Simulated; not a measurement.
# Y4P4, PBE: a self-consistent calculation at fixed positions

Program: an electronic-structure code (development build), plane waves with its own PAW datasets. The cell is strained, with displaced atoms. It was generated, and needn't be a real material.

## Input

Lengths are in Å, energies in eV and positions fractional. Keys for the starting density, mixing and convergence are left out.

```yaml
crystal:
  lattice:
    - [-2.824444, -0.110951, 2.825213]
    - [2.596477, -5.479868, 2.819147]
    - [2.854318, 5.515808, 2.633185]
  atoms:
    - { symbol: "Y", position: [0.053205, 0.242229, 0.769032] }
    - { symbol: "Y", position: [0.960131, 0.715834, 0.232535] }
    - { symbol: "Y", position: [0.499878, 0.275195, 0.263774] }
    - { symbol: "Y", position: [0.550263, 0.744396, 0.773687] }
    - { symbol: P, position: [0.960522, 0.029468, 0.991951] }
    - { symbol: P, position: [0.047378, 0.481093, 0.483739] }
    - { symbol: P, position: [0.477315, 0.998829, 0.517275] }
    - { symbol: P, position: [0.491743, 0.519012, 0.995367] }
kpoints:
  mp_grid: { grid: [5, 3, 3], shift: [0.5, 0.5, 0.0] }
magnetization:
  spin_polarized: false
scf:
  occupations: { method: fermi_dirac }
  lower_state_search: "off"
hamiltonian:
  pseudopotentials: { kind: paw }
  xc: pbe
basis:
  ecutwfc: 420
```

## Result

- Free energy: -18428.0674 eV per cell, -2303.5084 eV per atom (its zero depends on the PAW datasets)
- Energy extrapolated to zero smearing: -18428.0549 eV per cell
- Valence electrons: 64
- k-points at the start of the run: 23
- Spin: not polarised

Electrons near each atom are the smooth valence density's integral over a sphere (radii in Å: Y 1.40, P 1.39). The spheres may overlap, only waves up to 11 Å⁻¹ are summed, and the values aren't ionic charges.

| Atom | Electrons |
|---|---|
| Y 1 | 9.13 |
| Y 2 | 9.01 |
| Y 3 | 9.06 |
| Y 4 | 9.04 |
| P 5 | 4.77 |
| P 6 | 4.79 |
| P 7 | 4.60 |
| P 8 | 4.93 |

Long-wave Fourier components of the smooth valence density, as its integral over the cell times exp(-iG·r), in electrons:

| h k l | d, Å | Re | Im |
|---|---|---|---|
| 0 0 1 | 6.338 | 2.61 | 0.29 |
| 0 1 0 | 6.282 | -3.17 | -0.83 |
| 0 1 -1 | 5.491 | -0.05 | -2.10 |
| 1 0 0 | 3.990 | -0.43 | 0.86 |
| 0 1 1 | 3.855 | -0.18 | 4.93 |
| 1 0 -1 | 3.426 | -0.59 | 2.02 |
| 1 1 0 | 3.419 | -5.09 | -0.22 |
| 1 0 1 | 3.329 | 2.45 | 1.48 |
| 1 -1 0 | 3.319 | 5.44 | 1.35 |
| 0 1 -2 | 3.319 | -0.04 | 0.61 |
| 1 1 -1 | 3.318 | -14.0 | -0.16 |
| 0 2 -1 | 3.295 | -2.25 | -1.96 |
| 0 0 2 | 3.169 | -13.5 | 3.06 |
| 1 -1 1 | 3.145 | -12.9 | 5.00 |

This state isn't known to be the ground state.
